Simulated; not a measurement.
# N2Ti2I2, PBE0: a self-consistent calculation at fixed positions

Program: an electronic-structure code (development build), plane waves with its own PAW datasets. The cell is strained, with displaced atoms. It was generated, and needn't be a real material.

## Input

Lengths are in Å, energies in eV and positions fractional. Keys for the starting density, mixing and convergence are left out.

```yaml
crystal:
  lattice:
    - [4.032984, -0.009359, -0.020499]
    - [-0.008348, 3.537105, -0.007251]
    - [-0.046579, -0.018474, 9.000092]
  atoms:
    - { symbol: "N", position: [0.943093, 0.925638, 0.929713] }
    - { symbol: "N", position: [0.474848, 0.537585, 0.088895] }
    - { symbol: Ti, position: [0.037433, 0.47754, 0.084358], spin: 1.0 }
    - { symbol: Ti, position: [0.488856, 0.009718, 0.908397], spin: 1.0 }
    - { symbol: I, position: [0.982719, 0.921808, 0.336779] }
    - { symbol: I, position: [0.520281, 0.535368, 0.669434] }
kpoints:
  mp_grid: { grid: [3, 3, 1], shift: [0, 0, 0] }
magnetization:
  spin_polarized: true
scf:
  occupations: { method: fermi_dirac, width: 0.1239 }
hamiltonian:
  pseudopotentials: { kind: paw }
  xc: pbe0
basis:
  ecutwfc: 420
```

## Result

The hybrid ran on the mesh above. Its free energy and density were then corrected to a 5×5×2 mesh, by adding the change that a PBE run showed between the two meshes.

- Free energy: -20804.7906 eV per cell, -3467.4651 eV per atom (its zero depends on the PAW datasets)
- Valence electrons: 68
- k-points at the start of the run: 5
- Spin: collinear, with every site's spin moment under 0.01 μB

Electrons near each atom are the smooth valence density's integral over a sphere (radii in Å: N 1.02, Ti 1.40, I 1.40). The spheres may overlap, only waves up to 11 Å⁻¹ are summed, and the values aren't ionic charges.

| Atom | Electrons |
|---|---|
| N 1 | 4.88 |
| N 2 | 4.87 |
| Ti 3 | 11.33 |
| Ti 4 | 11.05 |
| I 5 | 15.12 |
| I 6 | 15.13 |

Long-wave Fourier components of the smooth valence density, as its integral over the cell times exp(-iG·r), in electrons:

| h k l | d, Å | Re | Im |
|---|---|---|---|
| 0 0 1 | 9.000 | 11.4 | 0.19 |
| 0 0 2 | 4.500 | -0.42 | 0.38 |
| 1 0 0 | 4.033 | -0.36 | 1.07 |
| 1 0 -1 | 3.694 | 1.49 | 22.3 |
| 1 0 1 | 3.666 | -2.17 | -27.7 |
| 0 1 0 | 3.537 | -1.33 | 9.07 |
| 0 1 -1 | 3.297 | -1.82 | 3.41 |
| 0 1 1 | 3.287 | 1.69 | -9.12 |
| 1 0 -2 | 3.019 | 4.13 | -12.1 |
| 0 0 3 | 3.000 | 19.5 | -1.44 |
| 1 0 2 | 2.988 | -0.64 | 8.57 |
| 0 1 -2 | 2.786 | 4.05 | -34.8 |
| 0 1 2 | 2.775 | -2.15 | 29.7 |
| 1 -1 0 | 2.665 | 10.9 | -0.06 |

This state isn't known to be the ground state. A hybrid can settle in a wrong state on a partly filled d or f shell, so these values are doubtful.
